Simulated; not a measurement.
# N2Li5P, HSE06: a self-consistent calculation at fixed positions

Program: an electronic-structure code (development build), plane waves with its own PAW datasets. The cell is a known structure type with other elements put in, then strained and with its atoms displaced. It was generated, and needn't be a real material.

## Input

Lengths are in Å, energies in eV and positions fractional. Keys for the starting density, mixing and convergence are left out.

```yaml
crystal:
  lattice:
    - [3.86139, -0.083532, -0.036586]
    - [-0.083532, 3.878411, 0.009305]
    - [-0.050787, 0.012917, 5.276909]
  atoms:
    - { symbol: "N", position: [0.503827, 0.502759, 0.000237] }
    - { symbol: Li, position: [0.497916, 0.007338, 0.245596] }
    - { symbol: Li, position: [0.991869, 0.508331, 0.250499] }
    - { symbol: Li, position: [0.493712, 0.997279, 0.748115] }
    - { symbol: Li, position: [0.989963, 0.508039, 0.74966] }
    - { symbol: "N", position: [0.000725, 0.002748, 0.504568] }
    - { symbol: Li, position: [0.993981, 0.985593, 0.006302] }
    - { symbol: P, position: [0.507556, 0.499935, 0.508965] }
kpoints:
  mp_grid: { grid: [3, 3, 2], shift: [0, 0, 0] }
magnetization:
  spin_polarized: false
scf:
  occupations: { method: cold, width: 0.0535 }
hamiltonian:
  pseudopotentials: { kind: paw }
  xc: hse06
basis:
  ecutwfc: 420
```

## Result

The hybrid ran on the mesh above. Its free energy and density were then corrected to a 5×5×4 mesh, by adding the change that a PBE run showed between the two meshes.

- Free energy: -2545.3142 eV per cell, -318.1643 eV per atom (its zero depends on the PAW datasets)
- Valence electrons: 30
- k-points at the start of the run: 10
- Spin: not polarised

Electrons near each atom are the smooth valence density's integral over a sphere (radii in Å: N 1.02, Li 1.40, P 1.39). The spheres may overlap, only waves up to 11 Å⁻¹ are summed, and the values aren't ionic charges.

| Atom | Electrons |
|---|---|
| N 1 | 4.54 |
| Li 2 | 3.21 |
| Li 3 | 3.24 |
| Li 4 | 3.31 |
| Li 5 | 3.33 |
| N 6 | 4.48 |
| Li 7 | 2.65 |
| P 8 | 4.41 |

Long-wave Fourier components of the smooth valence density, as its integral over the cell times exp(-iG·r), in electrons:

| h k l | d, Å | Re | Im |
|---|---|---|---|
| 0 0 1 | 5.276 | -1.30 | 0.24 |
| 0 1 0 | 3.876 | -0.79 | 0.36 |
| 1 0 0 | 3.858 | -0.74 | 0.43 |
| 1 0 -1 | 3.143 | -3.43 | 0.15 |
| 0 1 1 | 3.130 | -3.42 | 0.22 |
| 0 1 -1 | 3.117 | -3.18 | 0.35 |
| 1 0 1 | 3.087 | -3.36 | 0.02 |
| 1 -1 0 | 2.795 | 2.31 | -0.69 |
| 1 1 0 | 2.677 | 2.07 | -0.10 |
| 0 0 2 | 2.638 | 1.90 | -0.59 |
| 1 -1 -1 | 2.487 | 0.74 | -0.14 |
| 1 -1 1 | 2.453 | 0.71 | -0.04 |
| 1 1 -1 | 2.397 | 0.43 | 0.16 |
| 1 1 1 | 2.378 | 0.85 | 0.26 |

This state isn't known to be the ground state.
